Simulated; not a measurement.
# O4H8B, RPBE: a self-consistent calculation at fixed positions

Program: an electronic-structure code (development build), plane waves with its own PAW datasets. The cell is a crystal's, with a point defect. It was generated, and needn't be a real material.

## Input

Lengths are in Å, energies in eV and positions fractional. Keys for the starting density, mixing and convergence are left out.

```yaml
crystal:
  lattice:
    - [0.015051, 4.683495, 0.016259]
    - [4.047624, -2.328704, -0.022913]
    - [0.021076, -0.020089, -5.682635]
  atoms:
    - { symbol: O, position: [0.381742, 0.355558, 0.828993] }
    - { symbol: O, position: [0.631769, 0.658258, 0.313965] }
    - { symbol: O, position: [0.988599, 0.350581, 0.176353] }
    - { symbol: O, position: [0.050473, 0.660114, 0.680387] }
    - { symbol: H, position: [0.170666, 0.327832, 0.012675] }
    - { symbol: H, position: [0.815167, 0.660996, 0.498504] }
    - { symbol: H, position: [0.244552, 0.985657, 0.762014] }
    - { symbol: H, position: [0.749635, 0.989996, 0.251315] }
    - { symbol: H, position: [0.70567, 0.511826, 0.745116] }
    - { symbol: H, position: [0.30568, 0.503699, 0.247407] }
    - { symbol: H, position: [0.763468, 0.484886, 0.242554] }
    - { symbol: H, position: [0.221894, 0.515182, 0.758582] }
    - { symbol: B, position: [0.708535, 0.026903, 0.763487] }
kpoints:
  mp_grid: { grid: [5, 5, 3], shift: [0.5, 0.5, 0.5] }
magnetization:
  spin_polarized: false
scf:
  occupations: { method: fermi_dirac }
  lower_state_search: "off"
hamiltonian:
  pseudopotentials: { kind: paw }
  xc: rpbe
total_charge: 2
basis:
  ecutwfc: 420
```

## Result

- Free energy: -2550.9871 eV per cell, -196.2298 eV per atom (its zero depends on the PAW datasets)
- Energy extrapolated to zero smearing: -2550.8856 eV per cell
- Valence electrons: 33
- k-points at the start of the run: 38
- Spin: not polarised

Electrons near each atom are the smooth valence density's integral over a sphere (radii in Å: O 0.95, H 0.66, B 1.15). The spheres may overlap, only waves up to 11 Å⁻¹ are summed, and the values aren't ionic charges.

| Atom | Electrons |
|---|---|
| O 1 | 5.49 |
| O 2 | 5.53 |
| O 3 | 5.47 |
| O 4 | 5.47 |
| H 5 | 0.59 |
| H 6 | 0.52 |
| H 7 | 0.47 |
| H 8 | 0.45 |
| H 9 | 0.51 |
| H 10 | 0.55 |
| H 11 | 0.52 |
| H 12 | 0.58 |
| B 13 | 1.63 |

Long-wave Fourier components of the smooth valence density, as its integral over the cell times exp(-iG·r), in electrons:

| h k l | d, Å | Re | Im |
|---|---|---|---|
| 0 0 1 | 5.682 | 0.89 | 1.79 |
| 1 0 0 | 4.067 | 2.71 | 0.48 |
| 0 1 0 | 4.055 | -12.0 | 0.34 |
| 1 -1 0 | 4.044 | 3.05 | 1.97 |
| 0 1 1 | 3.312 | -0.51 | -6.40 |
| 1 0 -1 | 3.311 | -7.55 | -2.39 |
| 1 -1 -1 | 3.310 | -6.67 | 4.41 |
| 1 0 1 | 3.304 | 7.25 | -3.42 |
| 0 1 -1 | 3.289 | -0.37 | -8.61 |
| 1 -1 1 | 3.280 | 7.61 | 1.68 |
| 0 0 2 | 2.841 | -13.1 | 0.10 |
| 1 1 0 | 2.348 | -4.56 | 1.01 |
| 2 -1 0 | 2.342 | -10.8 | 1.29 |
| 1 -1 -2 | 2.336 | -1.10 | -10.0 |

This state isn't known to be the ground state.
